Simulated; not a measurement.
# Sn2Sb2, HSE06: a self-consistent calculation at fixed positions

Program: an electronic-structure code (development build), plane waves with its own PAW datasets. The cell is a known structure type with other elements put in, at an estimated volume. It was generated, and needn't be a real material.

## Input

Lengths are in Å, energies in eV and positions fractional. Keys for the starting density, mixing and convergence are left out.

```yaml
crystal:
  lattice:
    - [5.169886, 0.0, 0.0]
    - [0.0, 5.169886, 0.0]
    - [0.0, 0.0, 4.586189]
  atoms:
    - { symbol: Sn, position: [0.0, 0.0, 0.0] }
    - { symbol: Sn, position: [0.5, 0.5, 0.0] }
    - { symbol: Sb, position: [0.0, 0.5, 0.5] }
    - { symbol: Sb, position: [0.5, 0.0, 0.5] }
kpoints:
  mp_grid: { grid: [2, 2, 3], shift: [0, 0, 0] }
magnetization:
  spin_polarized: false
scf:
  occupations: { method: fermi_dirac }
hamiltonian:
  pseudopotentials: { kind: paw }
  xc: hse06
basis:
  ecutwfc: 420
```

## Result

The hybrid ran on the mesh above. Its free energy and density were then corrected to a 4×4×4 mesh, by adding the change that a PBE run showed between the two meshes.

- Free energy: -25033.0699 eV per cell, -6258.2675 eV per atom (its zero depends on the PAW datasets)
- Valence electrons: 58
- k-points at the start of the run: 6
- Spin: not polarised

Electrons near each atom are the smooth valence density's integral over a sphere (radii in Å: Sn 1.40, Sb 1.40). The spheres may overlap, only waves up to 11 Å⁻¹ are summed, and the values aren't ionic charges.

| Atom | Electrons |
|---|---|
| Sn 1 | 11.98 |
| Sn 2 | 11.98 |
| Sb 3 | 12.88 |
| Sb 4 | 12.88 |

Long-wave Fourier components of the smooth valence density, as its integral over the cell times exp(-iG·r), in electrons:

| h k l | d, Å | Re | Im |
|---|---|---|---|
| 0 0 1 | 4.586 | -1.78 | 0.00 |
| 1 1 0 | 3.656 | -1.68 | 0.00 |
| 1 -1 0 | 3.656 | -1.68 | 0.00 |
| 1 1 1 | 2.859 | 32.4 | 0.00 |
| 1 1 -1 | 2.859 | 32.4 | 0.00 |
| 1 -1 1 | 2.859 | 32.4 | 0.00 |
| 1 -1 -1 | 2.859 | 32.4 | 0.00 |
| 0 2 0 | 2.585 | 29.5 | 0.00 |
| 2 0 0 | 2.585 | 29.5 | 0.00 |
| 0 0 2 | 2.293 | 25.9 | 0.00 |
| 0 2 1 | 2.252 | -1.21 | 0.00 |
| 0 2 -1 | 2.252 | -1.21 | 0.00 |
| 2 0 1 | 2.252 | -1.21 | 0.00 |
| 2 0 -1 | 2.252 | -1.21 | 0.00 |

This state isn't known to be the ground state.
